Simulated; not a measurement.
# Am, r2SCAN: a self-consistent calculation at fixed positions

Program: an electronic-structure code (development build), plane waves with its own PAW datasets. The cell is a known structure type with other elements put in, at an estimated volume. It was generated, and needn't be a real material.

## Input

Lengths are in Å, energies in eV and positions fractional. Keys for the starting density, mixing and convergence are left out.

```yaml
crystal:
  lattice:
    - [-2.078, 2.078, 1.714284]
    - [2.078, -2.078, 1.714284]
    - [2.078, 2.078, -1.714284]
  atoms:
    - { symbol: Am, position: [0.0, 0.0, 0.0] }
kpoints:
  mp_grid: { grid: [7, 7, 6], shift: [0.5, 0.5, 0.5] }
magnetization:
  spin_polarized: false
scf:
  occupations: { method: fermi_dirac, width: 0.0558 }
  lower_state_search: standard
hamiltonian:
  pseudopotentials: { kind: paw }
  xc: r2scan
basis:
  ecutwfc: 500
```

## Result

- Free energy: -15616.1940 eV per cell, -15616.1940 eV per atom (its zero depends on the PAW datasets)
- Energy extrapolated to zero smearing: -15616.1608 eV per cell
- Valence electrons: 17
- k-points at the start of the run: 147 (the crystal's symmetry wasn't imposed)
- Spin: not polarised

Electrons near each atom are the smooth valence density's integral over a sphere (radii in Å: Am 1.40). The spheres may overlap, only waves up to 11 Å⁻¹ are summed, and the values aren't ionic charges.

| Atom | Electrons |
|---|---|
| Am 1 | 14.42 |

Long-wave Fourier components of the smooth valence density, as the integral over the cell of the density times exp(-iG·r), in electrons:

| h k l | d, Å | Re | Im |
|---|---|---|---|
| 0 0 1 | 2.939 | 8.32 | 0.00 |
| 1 -1 0 | 2.939 | 8.32 | 0.00 |
| 0 1 0 | 2.645 | 7.29 | 0.00 |
| 0 1 -1 | 2.645 | 7.30 | 0.00 |
| 1 0 0 | 2.645 | 7.28 | 0.00 |
| 1 0 -1 | 2.645 | 7.29 | 0.00 |
| 1 -1 1 | 2.078 | 5.02 | 0.00 |
| 1 -1 -1 | 2.078 | 5.03 | 0.00 |
| 1 1 -1 | 1.714 | 3.25 | 0.00 |
| 1 -2 0 | 1.634 | 2.73 | 0.00 |
| 0 1 1 | 1.634 | 2.79 | 0.00 |
| 0 1 -2 | 1.634 | 2.81 | 0.00 |
| 1 0 1 | 1.634 | 2.78 | 0.00 |
| 1 0 -2 | 1.634 | 2.75 | 0.00 |

This state isn't known to be the ground state.
